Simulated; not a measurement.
# Rb2NaCrF5, PBEsol: a self-consistent calculation at fixed positions

Program: an electronic-structure code (development build), plane waves with its own PAW datasets. The cell is a crystal's, with a point defect. It was generated, and needn't be a real material.

## Input

Lengths are in Å, energies in eV and positions fractional. Keys for the starting density, mixing and convergence are left out.

```yaml
crystal:
  lattice:
    - [0.067094, 4.208979, 4.208005]
    - [4.176584, -0.008298, 4.283397]
    - [4.135505, 4.243292, 0.032781]
  atoms:
    - { symbol: Rb, position: [0.222934, 0.231159, 0.274226] }
    - { symbol: Rb, position: [0.733441, 0.730666, 0.776477] }
    - { symbol: Na, position: [0.511544, 0.454017, 0.529527] }
    - { symbol: Cr, position: [0.012177, 0.019283, 0.982847] }
    - { symbol: F, position: [0.793687, 0.226965, 0.262405] }
    - { symbol: F, position: [0.216854, 0.770843, 0.212735] }
    - { symbol: F, position: [0.24412, 0.772088, 0.778439] }
    - { symbol: F, position: [0.767233, 0.209761, 0.791573] }
    - { symbol: F, position: [0.792398, 0.755246, 0.214258] }
kpoints:
  mp_grid: { grid: [4, 4, 4], shift: [0.5, 0.0, 0.0] }
magnetization:
  spin_polarized: true
  magnetic_field: -14.11
scf:
  occupations: { method: fermi_dirac }
hamiltonian:
  pseudopotentials: { kind: paw }
  xc: pbesol
basis:
  ecutwfc: 420
```

## Result

- Free energy: -15269.4876 eV per cell, -1696.6097 eV per atom (its zero depends on the PAW datasets)
- Energy extrapolated to zero smearing: -15269.4873 eV per cell
- Valence electrons: 76
- k-points at the start of the run: 32
- Spin: collinear
- Total spin moment of the cell: about -4.0 μB

Electrons near each atom are the smooth valence density's integral over a sphere (radii in Å: Rb 1.40, Na 1.40, Cr 1.40, F 0.96). The spheres may overlap, only waves up to 11 Å⁻¹ are summed, and the values aren't ionic charges. The spin moments are the program's own, from other spheres that don't overlap.

| Atom | Electrons | Spin moment, μB |
|---|---|---|
| Rb 1 | 7.48 | -0.01 |
| Rb 2 | 7.47 | -0.01 |
| Na 3 | 8.47 | 0.00 |
| Cr 4 | 14.17 | -2.59 |
| F 5 | 6.71 | -0.01 |
| F 6 | 6.73 | -0.03 |
| F 7 | 6.73 | -0.02 |
| F 8 | 6.74 | -0.03 |
| F 9 | 6.69 | -0.05 |

Long-wave Fourier components of the smooth valence density, as its integral over the cell times exp(-iG·r), in electrons:

| h k l | d, Å | Re | Im |
|---|---|---|---|
| 0 1 0 | 4.889 | 8.64 | 3.09 |
| 1 1 1 | 4.878 | 7.04 | 5.34 |
| 0 0 1 | 4.825 | 9.29 | -3.88 |
| 1 0 0 | 4.773 | 10.0 | 5.89 |
| 1 0 1 | 4.230 | 13.5 | -5.06 |
| 1 1 0 | 4.228 | 25.7 | -1.87 |
| 0 1 1 | 4.121 | 13.3 | 4.41 |
| 0 1 -1 | 3.006 | 18.6 | 5.27 |
| 1 2 1 | 2.990 | 18.3 | 6.77 |
| 2 1 1 | 2.975 | 18.6 | -3.55 |
| 1 1 2 | 2.962 | 9.50 | 2.63 |
| 1 -1 0 | 2.942 | 8.25 | -1.69 |
| 1 0 -1 | 2.914 | 18.5 | 4.45 |
| 1 2 0 | 2.568 | 4.05 | -10.3 |

This state isn't known to be the ground state.
